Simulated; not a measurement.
# Ag2NiF4, r2SCAN: a self-consistent calculation at fixed positions

Program: an electronic-structure code (development build), plane waves with its own PAW datasets. The cell is a known structure type with other elements put in, then strained and with its atoms displaced. It was generated, and needn't be a real material.

## Input

Lengths are in Å, energies in eV and positions fractional. Keys for the starting density, mixing and convergence are left out.

```yaml
crystal:
  lattice:
    - [0.000844, 3.699869, -0.005416]
    - [3.697336, 0.000844, 0.005013]
    - [1.840916, 1.859189, -6.036626]
  atoms:
    - { symbol: Ag, position: [0.393617, 0.346304, 0.310382] }
    - { symbol: Ag, position: [0.651885, 0.602776, 0.731294] }
    - { symbol: Ni, position: [0.982439, 0.995982, 0.012036] }
    - { symbol: F, position: [0.507659, 0.982891, 0.991421] }
    - { symbol: F, position: [0.995356, 0.566097, 0.982148] }
    - { symbol: F, position: [0.147444, 0.100891, 0.69135] }
    - { symbol: F, position: [0.852771, 0.78109, 0.308132] }
kpoints:
  mp_grid: { grid: [5, 5, 3], shift: [0.0, 0.0, 0.0] }
magnetization:
  spin_polarized: true
scf:
  occupations: { method: tetrahedron }
hamiltonian:
  pseudopotentials: { kind: paw }
  xc: r2scan
basis:
  ecutwfc: 500
```

## Result

- Free energy: -24289.7722 eV per cell, -3469.9675 eV per atom (its zero depends on the PAW datasets)
- Valence electrons: 84
- k-points at the start of the run: 38
- Spin: collinear
- Total spin moment of the cell: about 2.0 μB

Electrons near each atom are the smooth valence density's integral over a sphere (radii in Å: Ag 1.40, Ni 1.38, F 0.96). The spheres may overlap, only waves up to 11 Å⁻¹ are summed, and the values aren't ionic charges. The spin moments are the program's own, from other spheres that don't overlap.

| Atom | Electrons | Spin moment, μB |
|---|---|---|
| Ag 1 | 17.84 | 0.00 |
| Ag 2 | 17.88 | 0.00 |
| Ni 3 | 19.43 | 1.57 |
| F 4 | 6.85 | 0.08 |
| F 5 | 6.93 | 0.08 |
| F 6 | 6.74 | 0.04 |
| F 7 | 6.77 | 0.05 |

Long-wave Fourier components of the smooth valence density, as its integral over the cell times exp(-iG·r), in electrons:

| h k l | d, Å | Re | Im |
|---|---|---|---|
| 0 0 1 | 6.036 | 16.6 | 0.97 |
| 1 0 1 | 3.540 | 6.15 | 5.34 |
| 0 1 0 | 3.538 | 1.54 | 2.56 |
| 1 0 0 | 3.535 | 2.27 | 4.79 |
| 0 1 1 | 3.533 | 6.26 | 4.08 |
| 0 0 2 | 3.018 | -5.74 | 5.53 |
| 1 0 2 | 2.728 | 23.2 | -8.43 |
| 0 1 -1 | 2.726 | 23.7 | 6.42 |
| 1 0 -1 | 2.720 | 23.2 | 2.26 |
| 0 1 2 | 2.719 | 25.7 | -5.47 |
| 1 1 1 | 2.616 | 34.4 | 2.68 |
| 1 -1 0 | 2.615 | 34.2 | -10.8 |
| 1 -1 1 | 2.403 | -5.24 | 1.71 |
| 1 1 2 | 2.400 | -9.58 | 0.76 |

This state isn't known to be the ground state.
